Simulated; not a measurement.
# F8Na2Au2, PBE: a self-consistent calculation at fixed positions

Program: an electronic-structure code (development build), plane waves with its own PAW datasets. The cell is a slab in vacuum. It was generated, and needn't be a real material.

## Input

Lengths are in Å, energies in eV and positions fractional. Keys for the starting density, mixing and convergence are left out.

```yaml
crystal:
  lattice:
    - [6.463944, 0.0, 0.0]
    - [2.368988, 5.015032, 0.0]
    - [0.0, 0.0, 13.348323]
  atoms:
    - { symbol: F, position: [0.050702, 0.660955, 0.252441] }
    - { symbol: F, position: [0.113787, 0.129806, 0.305421] }
    - { symbol: F, position: [0.88483, 0.379826, 0.126155] }
    - { symbol: F, position: [0.815996, 0.912495, 0.072445] }
    - { symbol: F, position: [0.696085, 0.476971, 0.337005] }
    - { symbol: F, position: [0.306039, 0.174576, 0.028183] }
    - { symbol: F, position: [0.532189, 0.906881, 0.205813] }
    - { symbol: F, position: [0.469314, 0.442327, 0.152878] }
    - { symbol: Na, position: [0.788879, 0.108953, 0.228858] }
    - { symbol: Na, position: [0.557289, 0.717143, 0.050644] }
    - { symbol: Au, position: [0.17822, 0.415776, 0.142397] }
    - { symbol: Au, position: [0.407788, 0.801432, 0.323366] }
kpoints:
  mp_grid: { grid: [3, 4, 1], shift: [0.5, 0.5, 0.0] }
magnetization:
  spin_polarized: false
scf:
  occupations: { method: fermi_dirac }
  lower_state_search: "off"
hamiltonian:
  pseudopotentials: { kind: paw }
  xc: pbe
basis:
  ecutwfc: 420
```

## Result

- Free energy: -35733.4563 eV per cell, -2977.7880 eV per atom (its zero depends on the PAW datasets)
- Energy extrapolated to zero smearing: -35733.3814 eV per cell
- Valence electrons: 112
- k-points at the start of the run: 6
- Spin: not polarised

Electrons near each atom are the smooth valence density's integral over a sphere (radii in Å: F 0.96, Na 1.40, Au 1.40). The spheres may overlap, only waves up to 11 Å⁻¹ are summed, and the values aren't ionic charges.

| Atom | Electrons |
|---|---|
| F 1 | 6.68 |
| F 2 | 6.64 |
| F 3 | 6.66 |
| F 4 | 6.55 |
| F 5 | 6.65 |
| F 6 | 6.66 |
| F 7 | 6.64 |
| F 8 | 6.69 |
| Na 9 | 8.36 |
| Na 10 | 8.28 |
| Au 11 | 18.08 |
| Au 12 | 17.83 |

Long-wave Fourier components of the smooth valence density, as the integral over the cell of the density times exp(-iG·r), in electrons:

| h k l | d, Å | Re | Im |
|---|---|---|---|
| 0 0 1 | 13.348 | 30.6 | -83.2 |
| 0 0 2 | 6.674 | -27.7 | -23.8 |
| 1 0 0 | 5.845 | -10.3 | -8.64 |
| 1 0 1 | 5.354 | -5.21 | 3.94 |
| 1 0 -1 | 5.354 | 7.34 | -6.08 |
| 0 1 0 | 5.015 | -6.19 | 3.69 |
| 1 1 0 | 5.007 | -10.6 | -15.0 |
| 0 1 1 | 4.695 | -2.80 | -3.33 |
| 0 1 -1 | 4.695 | -9.96 | -14.0 |
| 1 1 1 | 4.688 | -27.8 | 14.7 |
| 1 1 -1 | 4.688 | -6.89 | 9.61 |
| 0 0 3 | 4.449 | 6.25 | -5.15 |
| 1 0 2 | 4.397 | -2.36 | -5.21 |
| 1 0 -2 | 4.397 | -3.89 | 10.4 |

This state isn't known to be the ground state.
